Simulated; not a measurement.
# TeCu2Na2O6, r2SCAN: a self-consistent calculation at fixed positions

Program: an electronic-structure code (development build), plane waves with its own PAW datasets. The cell is strained, with displaced atoms. It was generated, and needn't be a real material.

## Input

Lengths are in Å, energies in eV and positions fractional. Keys for the starting density, mixing and convergence are left out.

```yaml
crystal:
  lattice:
    - [2.824799, 4.236992, -0.028605]
    - [2.856903, -4.258107, -0.033814]
    - [2.439884, -0.012111, -5.278742]
  atoms:
    - { symbol: Te, position: [0.019819, 0.012264, 0.995546] }
    - { symbol: Cu, position: [0.658188, 0.326804, 0.998859] }
    - { symbol: Cu, position: [0.339175, 0.663669, 0.012756] }
    - { symbol: Na, position: [0.199663, 0.826358, 0.499488] }
    - { symbol: Na, position: [0.811743, 0.176123, 0.499565] }
    - { symbol: O, position: [0.355787, 0.046492, 0.78144] }
    - { symbol: O, position: [0.974323, 0.638949, 0.207982] }
    - { symbol: O, position: [0.631195, 0.96686, 0.209727] }
    - { symbol: O, position: [0.027304, 0.359228, 0.793705] }
    - { symbol: O, position: [0.752531, 0.745594, 0.836309] }
    - { symbol: O, position: [0.224351, 0.238114, 0.181932] }
kpoints:
  mp_grid: { grid: [4, 4, 4], shift: [0.0, 0.0, 0.0] }
magnetization:
  spin_polarized: false
scf:
  occupations: { method: fermi_dirac }
  lower_state_search: "off"
hamiltonian:
  pseudopotentials: { kind: paw }
  xc: r2scan
basis:
  ecutwfc: 500
```

## Result

- Free energy: -26643.2558 eV per cell, -2422.1142 eV per atom (its zero depends on the PAW datasets)
- Energy extrapolated to zero smearing: -26643.1767 eV per cell
- Valence electrons: 108
- k-points at the start of the run: 36
- Spin: not polarised

Electrons near each atom are the smooth valence density's integral over a sphere (radii in Å: Te 1.40, Cu 1.40, Na 1.40, O 0.95). The spheres may overlap, only waves up to 11 Å⁻¹ are summed, and the values aren't ionic charges.

| Atom | Electrons |
|---|---|
| Te 1 | 15.57 |
| Cu 2 | 19.24 |
| Cu 3 | 19.17 |
| Na 4 | 8.56 |
| Na 5 | 8.54 |
| O 6 | 5.87 |
| O 7 | 5.80 |
| O 8 | 5.77 |
| O 9 | 5.82 |
| O 10 | 5.74 |
| O 11 | 5.79 |

Long-wave Fourier components of the smooth valence density, as the integral over the cell of the density times exp(-iG·r), in electrons:

| h k l | d, Å | Re | Im |
|---|---|---|---|
| 0 0 1 | 5.252 | 41.6 | -1.19 |
| 0 1 0 | 4.404 | 6.19 | -1.85 |
| 1 0 0 | 4.380 | 3.65 | -2.03 |
| 1 -1 0 | 4.247 | -13.5 | -0.02 |
| 0 1 1 | 4.230 | -8.36 | -0.43 |
| 1 0 1 | 4.205 | -10.5 | -0.16 |
| 1 -1 -1 | 3.304 | 5.10 | -1.50 |
| 1 -1 1 | 3.301 | 9.30 | 1.15 |
| 0 1 -1 | 2.890 | -12.6 | -1.08 |
| 1 0 -1 | 2.884 | -8.95 | -0.87 |
| 1 1 1 | 2.835 | 25.8 | -1.20 |
| 0 1 2 | 2.745 | -2.76 | 0.67 |
| 1 0 2 | 2.737 | -10.1 | 1.53 |
| 0 0 2 | 2.626 | 28.7 | -1.25 |

This state isn't known to be the ground state.
